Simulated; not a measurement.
# Be2Li5CrBr4, r2SCAN: a self-consistent calculation at fixed positions

Program: an electronic-structure code (development build), plane waves with its own PAW datasets. The cell is a stack of two films. It was generated, and needn't be a real material.

## Input

Lengths are in Å, energies in eV and positions fractional. Keys for the starting density, mixing and convergence are left out.

```yaml
crystal:
  lattice:
    - [3.389122, -0.008254, 0.022633]
    - [-1.687413, -3.060379, 0.019491]
    - [0.139885, -0.219862, 21.123932]
  atoms:
    - { symbol: Be, position: [0.615701, 0.736174, 0.100822] }
    - { symbol: Be, position: [0.944852, 0.410745, 0.023176] }
    - { symbol: Li, position: [0.95424, 0.41499, 0.144086] }
    - { symbol: Cr, position: [0.270823, 0.063382, 0.059702] }
    - { symbol: Li, position: [0.428527, 0.150604, 0.231248] }
    - { symbol: Li, position: [0.744219, 0.796142, 0.42995] }
    - { symbol: Li, position: [0.074994, 0.477353, 0.629477] }
    - { symbol: Li, position: [0.414649, 0.123371, 0.823553] }
    - { symbol: Br, position: [0.08135, 0.465481, 0.332724] }
    - { symbol: Br, position: [0.420884, 0.137569, 0.532073] }
    - { symbol: Br, position: [0.764728, 0.818474, 0.725382] }
    - { symbol: Br, position: [0.071676, 0.476759, 0.924411] }
kpoints:
  mp_grid: { grid: [6, 6, 1], shift: [0.5, 0.0, 0.5] }
magnetization:
  spin_polarized: false
scf:
  occupations: { method: fermi_dirac }
  lower_state_search: "off"
hamiltonian:
  pseudopotentials: { kind: paw }
  xc: r2scan
basis:
  ecutwfc: 500
```

## Result

- Free energy: -15771.9417 eV per cell, -1314.3285 eV per atom (its zero depends on the PAW datasets)
- Energy extrapolated to zero smearing: -15771.8872 eV per cell
- Valence electrons: 61
- k-points at the start of the run: 18
- Spin: not polarised

Electrons near each atom are the smooth valence density's integral over a sphere (radii in Å: Be 1.31, Li 1.40, Cr 1.40, Br 1.40). The spheres may overlap, only waves up to 11 Å⁻¹ are summed, and the values aren't ionic charges.

| Atom | Electrons |
|---|---|
| Be 1 | 2.32 |
| Be 2 | 2.50 |
| Li 3 | 3.19 |
| Cr 4 | 13.71 |
| Li 5 | 2.40 |
| Li 6 | 2.35 |
| Li 7 | 2.39 |
| Li 8 | 2.36 |
| Br 9 | 6.13 |
| Br 10 | 6.14 |
| Br 11 | 6.15 |
| Br 12 | 6.19 |

Long-wave Fourier components of the smooth valence density, as its integral over the cell times exp(-iG·r), in electrons:

| h k l | d, Å | Re | Im |
|---|---|---|---|
| 0 0 1 | 21.119 | 10.1 | -2.92 |
| 0 0 2 | 10.560 | 9.02 | -6.95 |
| 0 0 3 | 7.040 | 6.61 | -9.90 |
| 0 0 4 | 5.280 | 0.99 | -11.7 |
| 0 0 5 | 4.224 | -10.6 | -1.22 |
| 0 0 6 | 3.520 | -7.22 | -9.91 |
| 0 1 0 | 3.064 | 4.99 | -6.18 |
| 0 1 1 | 3.041 | 1.05 | -4.65 |
| 0 1 -1 | 3.023 | 8.51 | -3.66 |
| 0 0 7 | 3.017 | -9.37 | -4.60 |
| 1 0 0 | 2.971 | 1.78 | -9.92 |
| 1 -1 0 | 2.960 | -2.32 | -8.22 |
| 0 1 2 | 2.959 | 2.02 | -10.5 |
| 1 0 1 | 2.951 | -2.88 | -9.28 |

This state isn't known to be the ground state.
